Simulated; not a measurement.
# Au4In2Nd2, PBE: a self-consistent calculation at fixed positions

Program: an electronic-structure code (development build), plane waves with its own PAW datasets. The cell matches entry 1510425 of the Crystallography Open Database, at 1.028 times its volume per atom.

## Input

Lengths are in Å, energies in eV and positions fractional. Keys for the starting density, mixing and convergence are left out.

```yaml
crystal:
  lattice:
    - [3.54788297, 3.54788297, 7.09576594]
    - [7.09576594, 3.54788297, 3.54788297]
    - [3.54788297, 7.09576594, 3.54788297]
  atoms:
    - { symbol: Au, position: [0.125, 0.125, 0.125] }
    - { symbol: Au, position: [0.625, 0.625, 0.625] }
    - { symbol: Au, position: [0.375, 0.375, 0.375] }
    - { symbol: Au, position: [0.875, 0.875, 0.875] }
    - { symbol: In, position: [0.0, 0.0, 0.0] }
    - { symbol: In, position: [0.5, 0.5, 0.5] }
    - { symbol: Nd, position: [0.25, 0.25, 0.25], spin: 3.0 }
    - { symbol: Nd, position: [0.75, 0.75, 0.75], spin: -3.0 }
kpoints:
  mp_grid: { grid: [4, 4, 4], shift: [0.5, 0.5, 0.5] }
magnetization:
  spin_polarized: true
scf:
  occupations: { method: fermi_dirac }
hamiltonian:
  pseudopotentials: { kind: paw }
  xc: pbe
basis:
  ecutwfc: 420
```

## Result

- Free energy: -78460.2162 eV per cell, -9807.5270 eV per atom (its zero depends on the PAW datasets)
- Energy extrapolated to zero smearing: -78460.0104 eV per cell
- Valence electrons: 130
- k-points at the start of the run: 32 (the crystal's symmetry wasn't imposed)
- Spin: collinear
- Total spin moment of the cell: about 0.0 μB

Electrons near each atom are the smooth valence density's integral over a sphere (radii in Å: Au 1.40, In 1.40, Nd 1.40). The spheres may overlap, only waves up to 11 Å⁻¹ are summed, and the values aren't ionic charges. The spin moments are the program's own, from other spheres that don't overlap.

| Atom | Electrons | Spin moment, μB |
|---|---|---|
| Au 1 | 17.86 | 0.00 |
| Au 2 | 17.86 | 0.00 |
| Au 3 | 17.86 | 0.00 |
| Au 4 | 17.86 | 0.00 |
| In 5 | 11.42 | 0.00 |
| In 6 | 11.42 | 0.00 |
| Nd 7 | 11.60 | 3.28 |
| Nd 8 | 11.60 | -3.28 |

Long-wave Fourier components of the smooth valence density, as its integral over the cell times exp(-iG·r), in electrons:

| h k l | d, Å | Re | Im |
|---|---|---|---|
| 0 1 1 | 4.097 | 0.90 | 0.00 |
| 1 0 1 | 4.097 | 0.90 | 0.00 |
| 1 1 0 | 4.097 | 0.90 | 0.00 |
| 2 2 2 | 4.097 | 0.91 | 0.00 |
| 2 1 1 | 3.548 | -20.4 | 0.00 |
| 1 1 2 | 3.548 | -20.4 | 0.00 |
| 1 2 1 | 3.548 | -20.4 | 0.00 |
| 1 0 -1 | 2.509 | 61.7 | 0.00 |
| 1 -1 0 | 2.509 | 61.7 | 0.00 |
| 0 1 -1 | 2.509 | 61.7 | 0.00 |
| 2 3 3 | 2.509 | 61.7 | 0.00 |
| 3 2 3 | 2.509 | 61.7 | 0.00 |
| 3 3 2 | 2.509 | 61.7 | 0.00 |
| 0 0 2 | 2.139 | 2.87 | 0.00 |

This state isn't known to be the ground state. An open f shell has many self-consistent states, and a run often ends in a higher one.
